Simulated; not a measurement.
# Mn2Si4H4, r2SCAN: a self-consistent calculation at fixed positions

Program: an electronic-structure code (development build), plane waves with its own PAW datasets. The cell is a known structure type with other elements put in, then strained and with its atoms displaced. It was generated, and needn't be a real material.

## Input

Lengths are in Å, energies in eV and positions fractional. Keys for the starting density, mixing and convergence are left out.

```yaml
crystal:
  lattice:
    - [5.570334, 0.029371, -0.046388]
    - [0.029371, 5.561171, 0.024321]
    - [-0.025335, 0.013283, 3.070609]
  atoms:
    - { symbol: Mn, position: [0.003114, 0.004439, 0.96747] }
    - { symbol: Mn, position: [0.475331, 0.501583, 0.982654] }
    - { symbol: Si, position: [0.392255, 0.866663, 0.015112] }
    - { symbol: Si, position: [0.113142, 0.386247, 0.992987] }
    - { symbol: Si, position: [0.605643, 0.120553, 0.015256] }
    - { symbol: Si, position: [0.900812, 0.592119, 0.00775] }
    - { symbol: H, position: [0.182249, 0.666996, 0.490944] }
    - { symbol: H, position: [0.327913, 0.171667, 0.516087] }
    - { symbol: H, position: [0.817665, 0.334486, 0.503492] }
    - { symbol: H, position: [0.701882, 0.812503, 0.500399] }
kpoints:
  mp_grid: { grid: [3, 3, 6], shift: [0.5, 0.5, 0.0] }
magnetization:
  spin_polarized: false
scf:
  occupations: { method: fermi_dirac }
  lower_state_search: "off"
hamiltonian:
  pseudopotentials: { kind: paw }
  xc: r2scan
basis:
  ecutwfc: 500
```

## Result

- Free energy: -10407.4873 eV per cell, -1040.7487 eV per atom (its zero depends on the PAW datasets)
- Energy extrapolated to zero smearing: -10407.3548 eV per cell
- Valence electrons: 50
- k-points at the start of the run: 28
- Spin: not polarised

Electrons near each atom are the smooth valence density's integral over a sphere (radii in Å: Mn 1.40, Si 1.40, H 0.66). The spheres may overlap, only waves up to 11 Å⁻¹ are summed, and the values aren't ionic charges.

| Atom | Electrons |
|---|---|
| Mn 1 | 14.87 |
| Mn 2 | 15.18 |
| Si 3 | 4.25 |
| Si 4 | 4.59 |
| Si 5 | 4.05 |
| Si 6 | 4.22 |
| H 7 | 0.51 |
| H 8 | 0.51 |
| H 9 | 0.51 |
| H 10 | 0.50 |

Long-wave Fourier components of the smooth valence density, as its integral over the cell times exp(-iG·r), in electrons:

| h k l | d, Å | Re | Im |
|---|---|---|---|
| 1 0 0 | 5.569 | 0.23 | -2.51 |
| 0 1 0 | 5.561 | -0.73 | -0.36 |
| 1 1 0 | 3.956 | 18.9 | 1.09 |
| 1 -1 0 | 3.914 | 18.5 | 2.23 |
| 0 0 1 | 3.070 | 23.5 | 3.06 |
| 2 0 0 | 2.785 | 18.8 | 2.76 |
| 0 2 0 | 2.780 | 19.1 | -0.70 |
| 1 0 -1 | 2.708 | -0.31 | -2.88 |
| 0 1 1 | 2.698 | -0.12 | 0.57 |
| 0 1 -1 | 2.678 | -0.47 | -1.10 |
| 1 0 1 | 2.670 | 0.19 | -0.85 |
| 2 1 0 | 2.501 | 0.38 | -3.40 |
| 1 2 0 | 2.498 | 0.02 | -1.81 |
| 2 -1 0 | 2.479 | 0.27 | -2.83 |

This state isn't known to be the ground state.
